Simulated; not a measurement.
# SmSe, r2SCAN0: a self-consistent calculation at fixed positions

Program: an electronic-structure code (development build), plane waves with its own PAW datasets. The cell matches entry 9008721 of the Crystallography Open Database, at 1.005 times its volume per atom.

## Input

Lengths are in Å, energies in eV and positions fractional. Keys for the starting density, mixing and convergence are left out.

```yaml
crystal:
  lattice:
    - [0.0, 3.10531, 3.10531]
    - [3.10531, 0.0, 3.10531]
    - [3.10531, 3.10531, 0.0]
  atoms:
    - { symbol: Sm, position: [0.0, 0.0, 0.0], spin: 5.0 }
    - { symbol: Se, position: [0.5, 0.5, 0.5] }
kpoints:
  mp_grid: { grid: [5, 5, 5], shift: [0, 0, 0] }
magnetization:
  spin_polarized: true
scf:
  occupations: { method: fermi_dirac }
hamiltonian:
  pseudopotentials: { kind: paw }
  xc: r2scan0
basis:
  ecutwfc: 500
```

## Result

- Free energy: -13738.2193 eV per cell, -6869.1096 eV per atom (its zero depends on the PAW datasets)
- Energy extrapolated to zero smearing: -13738.2191 eV per cell
- Valence electrons: 32
- k-points at the start of the run: 10
- Spin: collinear
- Total spin moment of the cell: about 6.0 μB

Electrons near each atom are the smooth valence density's integral over a sphere (radii in Å: Sm 1.40, Se 1.40). The spheres may overlap, only waves up to 11 Å⁻¹ are summed, and the values aren't ionic charges. The spin moments are the program's own, from other spheres that don't overlap.

| Atom | Electrons | Spin moment, μB |
|---|---|---|
| Sm 1 | 13.79 | 5.92 |
| Se 2 | 15.18 | -0.06 |

Long-wave Fourier components of the smooth valence density, as its integral over the cell times exp(-iG·r), in electrons:

| h k l | d, Å | Re | Im |
|---|---|---|---|
| 0 0 1 | 3.586 | -1.95 | 0.00 |
| 0 1 0 | 3.586 | -1.95 | 0.00 |
| 1 0 0 | 3.586 | -1.95 | 0.00 |
| 1 1 1 | 3.586 | -1.95 | 0.00 |
| 0 1 1 | 3.105 | 20.4 | 0.00 |
| 1 0 1 | 3.105 | 20.4 | 0.00 |
| 1 1 0 | 3.105 | 20.4 | 0.00 |
| 1 2 1 | 2.196 | 14.6 | 0.00 |
| 2 1 1 | 2.196 | 14.6 | 0.00 |
| 0 1 -1 | 2.196 | 14.6 | 0.00 |
| 1 0 -1 | 2.196 | 14.6 | 0.00 |
| 1 1 2 | 2.196 | 14.6 | 0.00 |
| 1 -1 0 | 2.196 | 14.6 | 0.00 |
| 0 1 2 | 1.873 | -2.47 | 0.00 |

This state isn't known to be the ground state. A hybrid can settle in a wrong state on a partly filled d or f shell, so these values are doubtful.
